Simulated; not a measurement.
# CuAg2Cl6, PBE: a self-consistent calculation at fixed positions

Program: an electronic-structure code (development build), plane waves with its own PAW datasets. The cell is a known structure type with other elements put in, at an estimated volume. It was generated, and needn't be a real material.

## Input

Lengths are in Å, energies in eV and positions fractional. Keys for the starting density, mixing and convergence are left out.

```yaml
crystal:
  lattice:
    - [6.536467, 0.0, 0.0]
    - [-3.268233, 5.660752, 0.0]
    - [-3.268233, 1.886917, 5.54575]
  atoms:
    - { symbol: Cu, position: [0.5, 0.5, 0.5001] }
    - { symbol: Ag, position: [0.7657, 0.2343, 0.297] }
    - { symbol: Ag, position: [0.2343, 0.7657, 0.703] }
    - { symbol: Cl, position: [0.37217, 0.26833, 0.25641] }
    - { symbol: Cl, position: [0.73167, 0.84743, 0.25641] }
    - { symbol: Cl, position: [0.15257, 0.62783, 0.25641] }
    - { symbol: Cl, position: [0.62783, 0.73167, 0.74359] }
    - { symbol: Cl, position: [0.26833, 0.15257, 0.74359] }
    - { symbol: Cl, position: [0.84743, 0.37217, 0.74359] }
kpoints:
  mp_grid: { grid: [4, 4, 3], shift: [0.5, 0.5, 0.0] }
magnetization:
  spin_polarized: false
scf:
  occupations: { method: fermi_dirac }
  lower_state_search: "off"
hamiltonian:
  pseudopotentials: { kind: paw }
  xc: pbe
basis:
  ecutwfc: 420
```

## Result

- Free energy: -28285.8587 eV per cell, -3142.8732 eV per atom (its zero depends on the PAW datasets)
- Energy extrapolated to zero smearing: -28285.7028 eV per cell
- Valence electrons: 99
- k-points at the start of the run: 24
- Spin: not polarised

Electrons near each atom are the smooth valence density's integral over a sphere (radii in Å: Cu 1.40, Ag 1.40, Cl 1.28). The spheres may overlap, only waves up to 11 Å⁻¹ are summed, and the values aren't ionic charges.

| Atom | Electrons |
|---|---|
| Cu 1 | 18.63 |
| Ag 2 | 17.81 |
| Ag 3 | 17.81 |
| Cl 4 | 6.14 |
| Cl 5 | 6.14 |
| Cl 6 | 6.14 |
| Cl 7 | 6.14 |
| Cl 8 | 6.14 |
| Cl 9 | 6.14 |

Long-wave Fourier components of the smooth valence density, as its integral over the cell times exp(-iG·r), in electrons:

| h k l | d, Å | Re | Im |
|---|---|---|---|
| 0 0 1 | 5.546 | -28.2 | 0.01 |
| 0 1 0 | 5.359 | -16.5 | 0.00 |
| 1 0 0 | 5.359 | -16.5 | 0.00 |
| 1 -1 -1 | 5.359 | -16.5 | -0.01 |
| 0 1 1 | 4.680 | -8.46 | -0.01 |
| 1 0 -1 | 4.680 | -8.46 | 0.01 |
| 1 -1 0 | 4.680 | -8.46 | 0.00 |
| 0 1 -1 | 3.352 | 35.7 | 0.01 |
| 1 0 1 | 3.352 | 35.7 | -0.01 |
| 1 -1 -2 | 3.352 | 35.7 | 0.02 |
| 1 1 0 | 3.268 | 31.3 | 0.00 |
| 1 -2 -1 | 3.268 | 31.3 | 0.01 |
| 2 -1 -1 | 3.268 | 31.3 | 0.01 |
| 0 1 2 | 2.869 | -1.32 | 0.02 |

This state isn't known to be the ground state.
